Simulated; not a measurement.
# Ba2RuWBr6, r2SCAN: a self-consistent calculation at fixed positions

Program: an electronic-structure code (development build), plane waves with its own PAW datasets. The cell is a known structure type with other elements put in, at an estimated volume. It was generated, and needn't be a real material.

## Input

Lengths are in Å, energies in eV and positions fractional. Keys for the starting density, mixing and convergence are left out.

```yaml
crystal:
  lattice:
    - [0.0, 5.068603, 5.068603]
    - [5.068603, 0.0, 5.068603]
    - [5.068603, 5.068603, 0.0]
  atoms:
    - { symbol: Ba, position: [0.25, 0.25, 0.25] }
    - { symbol: Ba, position: [0.75, 0.75, 0.75] }
    - { symbol: Ru, position: [0.0, 0.0, 0.0] }
    - { symbol: W, position: [0.5, 0.5, 0.5] }
    - { symbol: Br, position: [0.73797, 0.26203, 0.26203] }
    - { symbol: Br, position: [0.26203, 0.73797, 0.26203] }
    - { symbol: Br, position: [0.26203, 0.73797, 0.73797] }
    - { symbol: Br, position: [0.73797, 0.26203, 0.73797] }
    - { symbol: Br, position: [0.26203, 0.26203, 0.73797] }
    - { symbol: Br, position: [0.73797, 0.73797, 0.26203] }
kpoints:
  mp_grid: { grid: [3, 3, 3], shift: [0.0, 0.0, 0.0] }
magnetization:
  spin_polarized: false
scf:
  occupations: { method: fermi_dirac }
  lower_state_search: "off"
hamiltonian:
  pseudopotentials: { kind: paw }
  xc: r2scan
basis:
  ecutwfc: 500
```

## Result

- Free energy: -44980.1669 eV per cell, -4498.0167 eV per atom (its zero depends on the PAW datasets)
- Energy extrapolated to zero smearing: -44979.9551 eV per cell
- Valence electrons: 92
- k-points at the start of the run: 4
- Spin: not polarised

Electrons near each atom are the smooth valence density's integral over a sphere (radii in Å: Ba 1.40, Ru 1.40, W 1.40, Br 1.40). The spheres may overlap, only waves up to 11 Å⁻¹ are summed, and the values aren't ionic charges.

| Atom | Electrons |
|---|---|
| Ba 1 | 7.28 |
| Ba 2 | 7.28 |
| Ru 3 | 15.03 |
| W 4 | 13.04 |
| Br 5 | 6.33 |
| Br 6 | 6.33 |
| Br 7 | 6.33 |
| Br 8 | 6.33 |
| Br 9 | 6.33 |
| Br 10 | 6.33 |

Long-wave Fourier components of the smooth valence density, as its integral over the cell times exp(-iG·r), in electrons:

| h k l | d, Å | Re | Im |
|---|---|---|---|
| 0 0 1 | 5.853 | -0.25 | 0.00 |
| 0 1 0 | 5.853 | -0.25 | 0.00 |
| 1 0 0 | 5.853 | -0.25 | 0.00 |
| 1 1 1 | 5.853 | -0.25 | 0.00 |
| 0 1 1 | 5.069 | 22.1 | 0.00 |
| 1 0 1 | 5.069 | 22.1 | 0.00 |
| 1 1 0 | 5.069 | 22.1 | 0.00 |
| 0 1 -1 | 3.584 | 21.5 | 0.00 |
| 1 0 -1 | 3.584 | 21.5 | 0.00 |
| 1 1 2 | 3.584 | 21.5 | 0.00 |
| 1 2 1 | 3.584 | 21.5 | 0.00 |
| 1 -1 0 | 3.584 | 21.5 | 0.00 |
| 2 1 1 | 3.584 | 21.5 | 0.00 |
| 1 2 2 | 3.057 | 2.73 | 0.00 |

This state isn't known to be the ground state.
